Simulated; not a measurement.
# Mn2N2, r2SCAN +U: a self-consistent calculation at fixed positions

Program: an electronic-structure code (development build), plane waves with its own PAW datasets. The cell is a known structure type with other elements put in, at an estimated volume. It was generated, and needn't be a real material.

## Input

Lengths are in Å, energies in eV and positions fractional. Keys for the starting density, mixing and convergence are left out.

```yaml
crystal:
  lattice:
    - [2.13236538, 2.13236538, 0.0]
    - [-2.13236538, 2.13236538, 0.0]
    - [0.0, 0.0, 4.26473076]
  atoms:
    - { symbol: Mn, position: [0.0, 0.0, 0.0], spin: 4.0 }
    - { symbol: Mn, position: [0.5, 0.5, 0.5], spin: 4.0 }
    - { symbol: "N", position: [0.0, 0.0, 0.5] }
    - { symbol: "N", position: [0.5, 0.5, 0.0] }
kpoints:
  mp_grid: { grid: [6, 6, 4], shift: [0.5, 0.5, 0.5] }
magnetization:
  spin_polarized: true
scf:
  occupations: { method: fermi_dirac, width: 0.0575 }
  lower_state_search: full
hamiltonian:
  pseudopotentials: { kind: paw }
  xc: r2scan
  hubbard:
    projectors: all-electron-ortho-atomic
    sites: [{ species: Mn, l: d, u_eff: 4.3 }]
basis:
  ecutwfc: 500
```

## Result

- Free energy: -8576.3472 eV per cell, -2144.0868 eV per atom (its zero depends on the PAW datasets)
- Energy extrapolated to zero smearing: -8576.3377 eV per cell
- Valence electrons: 40
- k-points at the start of the run: 72 (the crystal's symmetry wasn't imposed)
- Spin: collinear
- Total spin moment of the cell: about 0.0 μB

Electrons near each atom are the smooth valence density's integral over a sphere (radii in Å: Mn 1.40, N 1.02). The spheres may overlap, only waves up to 11 Å⁻¹ are summed, and the values aren't ionic charges. The spin moments are the program's own, from other spheres that don't overlap.

| Atom | Electrons | Spin moment, μB |
|---|---|---|
| Mn 1 | 14.64 | -3.82 |
| Mn 2 | 14.64 | 3.82 |
| N 3 | 4.96 | -0.11 |
| N 4 | 4.96 | 0.11 |

Long-wave Fourier components of the smooth valence density, as its integral over the cell times exp(-iG·r), in electrons:

| h k l | d, Å | Re | Im |
|---|---|---|---|
| 0 1 1 | 2.462 | 12.3 | 0.00 |
| 0 1 -1 | 2.462 | 12.3 | 0.00 |
| 1 0 1 | 2.462 | 12.3 | 0.00 |
| 1 0 -1 | 2.462 | 12.3 | 0.00 |
| 0 0 2 | 2.132 | 20.7 | 0.00 |
| 1 1 0 | 2.132 | 20.7 | 0.00 |
| 1 -1 0 | 2.132 | 20.7 | 0.00 |
| 0 2 0 | 1.508 | 12.7 | 0.00 |
| 1 1 2 | 1.508 | 12.6 | 0.00 |
| 1 1 -2 | 1.508 | 12.6 | 0.00 |
| 1 -1 2 | 1.508 | 12.6 | 0.00 |
| 1 -1 -2 | 1.508 | 12.6 | 0.00 |
| 2 0 0 | 1.508 | 12.7 | 0.00 |
| 0 1 3 | 1.286 | 6.85 | 0.00 |

This state isn't known to be the ground state.
